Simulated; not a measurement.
# B2Co3Hf, PBE: a self-consistent calculation at fixed positions

Program: an electronic-structure code (development build), plane waves with its own PAW datasets. The cell is strained, with displaced atoms. It was generated, and needn't be a real material.

## Input

Lengths are in Å, energies in eV and positions fractional. Keys for the starting density, mixing and convergence are left out.

```yaml
crystal:
  lattice:
    - [2.355752, 4.311733, -0.002715]
    - [-2.354957, 4.311274, 0.011421]
    - [-0.008867, 0.003153, 3.063433]
  atoms:
    - { symbol: B, position: [0.345755, 0.319653, 0.003362] }
    - { symbol: B, position: [0.689899, 0.617278, 0.97919] }
    - { symbol: Co, position: [0.554951, 0.464214, 0.418549] }
    - { symbol: Co, position: [0.469577, 0.037587, 0.547713] }
    - { symbol: Co, position: [0.952766, 0.550111, 0.456011] }
    - { symbol: Hf, position: [0.008586, 0.971744, 0.025307] }
kpoints:
  mp_grid: { grid: [4, 4, 6], shift: [0.0, 0.5, 0.0] }
magnetization:
  spin_polarized: false
scf:
  occupations: { method: fermi_dirac }
  lower_state_search: "off"
hamiltonian:
  pseudopotentials: { kind: paw }
  xc: pbe
basis:
  ecutwfc: 420
```

## Result

- Free energy: -31413.3907 eV per cell, -5235.5651 eV per atom (its zero depends on the PAW datasets)
- Energy extrapolated to zero smearing: -31413.3384 eV per cell
- Valence electrons: 83
- k-points at the start of the run: 48
- Spin: not polarised

Electrons near each atom are the smooth valence density's integral over a sphere (radii in Å: B 1.15, Co 1.39, Hf 1.40). The spheres may overlap, only waves up to 11 Å⁻¹ are summed, and the values aren't ionic charges.

| Atom | Electrons |
|---|---|
| B 1 | 3.22 |
| B 2 | 3.42 |
| Co 3 | 17.76 |
| Co 4 | 17.55 |
| Co 5 | 17.76 |
| Hf 6 | 24.06 |

Long-wave Fourier components of the smooth valence density, as its integral over the cell times exp(-iG·r), in electrons:

| h k l | d, Å | Re | Im |
|---|---|---|---|
| 1 1 0 | 4.311 | 4.36 | 1.60 |
| 1 0 0 | 4.134 | 4.81 | 5.49 |
| 0 1 0 | 4.134 | 4.25 | 1.03 |
| 0 0 1 | 3.063 | -15.4 | -8.66 |
| 1 1 1 | 2.500 | 25.6 | -5.98 |
| 1 1 -1 | 2.495 | 26.2 | 10.5 |
| 0 1 1 | 2.469 | 23.6 | 12.9 |
| 1 0 -1 | 2.466 | 20.0 | -1.71 |
| 1 0 1 | 2.456 | 26.3 | -8.55 |
| 0 1 -1 | 2.454 | 21.9 | -5.45 |
| 2 1 0 | 2.454 | 7.01 | 4.56 |
| 1 2 0 | 2.453 | 4.62 | 3.32 |
| 1 -1 0 | 2.355 | 5.91 | -20.6 |
| 2 2 0 | 2.156 | 42.1 | -0.66 |

This state isn't known to be the ground state.
